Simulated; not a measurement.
# Pd4Gd2Sn2, r2SCAN: a self-consistent calculation at fixed positions

Program: an electronic-structure code (development build), plane waves with its own PAW datasets. The cell is a known structure type with other elements put in, then strained and with its atoms displaced. It was generated, and needn't be a real material.

## Input

Lengths are in Å, energies in eV and positions fractional. Keys for the starting density, mixing and convergence are left out.

```yaml
crystal:
  lattice:
    - [2.313354, 3.966559, -0.073838]
    - [-2.305273, 3.961894, -0.039724]
    - [-0.068251, -0.131173, 9.21899]
  atoms:
    - { symbol: Pd, position: [0.36426, 0.312817, 0.575147] }
    - { symbol: Pd, position: [0.654784, 0.692659, 0.079233] }
    - { symbol: Pd, position: [0.297488, 0.350349, 0.910945] }
    - { symbol: Pd, position: [0.676371, 0.653407, 0.416827] }
    - { symbol: Gd, position: [0.338088, 0.321066, 0.25056] }
    - { symbol: Gd, position: [0.683936, 0.645543, 0.750085] }
    - { symbol: Sn, position: [0.011587, 0.00653, 0.002109] }
    - { symbol: Sn, position: [0.009271, 0.003566, 0.49589] }
kpoints:
  mp_grid: { grid: [5, 5, 2], shift: [0.5, 0.5, 0.5] }
magnetization:
  spin_polarized: false
scf:
  occupations: { method: fermi_dirac, width: 0.1461 }
  lower_state_search: standard
hamiltonian:
  pseudopotentials: { kind: paw }
  xc: r2scan
basis:
  ecutwfc: 500
```

## Result

- Free energy: -58703.5687 eV per cell, -7337.9461 eV per atom (its zero depends on the PAW datasets)
- Energy extrapolated to zero smearing: -58703.2217 eV per cell
- Valence electrons: 136
- k-points at the start of the run: 25
- Spin: not polarised

Electrons near each atom are the smooth valence density's integral over a sphere (radii in Å: Pd 1.40, Gd 1.40, Sn 1.40). The spheres may overlap, only waves up to 11 Å⁻¹ are summed, and the values aren't ionic charges.

| Atom | Electrons |
|---|---|
| Pd 1 | 17.38 |
| Pd 2 | 17.38 |
| Pd 3 | 17.37 |
| Pd 4 | 17.38 |
| Gd 5 | 15.80 |
| Gd 6 | 15.81 |
| Sn 7 | 12.36 |
| Sn 8 | 12.36 |

Long-wave Fourier components of the smooth valence density, as its integral over the cell times exp(-iG·r), in electrons:

| h k l | d, Å | Re | Im |
|---|---|---|---|
| 0 0 1 | 9.215 | -0.58 | -0.36 |
| 0 0 2 | 4.608 | 24.7 | 2.10 |
| 1 0 0 | 3.993 | -19.4 | -0.32 |
| 0 1 0 | 3.987 | -19.9 | -1.68 |
| 1 1 0 | 3.963 | -22.5 | -2.38 |
| 1 0 -1 | 3.701 | 2.01 | -4.27 |
| 1 1 -1 | 3.679 | -1.41 | -1.73 |
| 0 1 -1 | 3.662 | -1.81 | 6.21 |
| 0 1 1 | 3.657 | 2.57 | 0.17 |
| 1 0 1 | 3.628 | 4.20 | -1.00 |
| 1 1 1 | 3.603 | -4.05 | -1.10 |
| 0 0 3 | 3.072 | -2.12 | -1.15 |
| 1 0 -2 | 3.059 | 12.0 | -5.72 |
| 1 1 -2 | 3.048 | 13.7 | -0.13 |

This state isn't known to be the ground state.
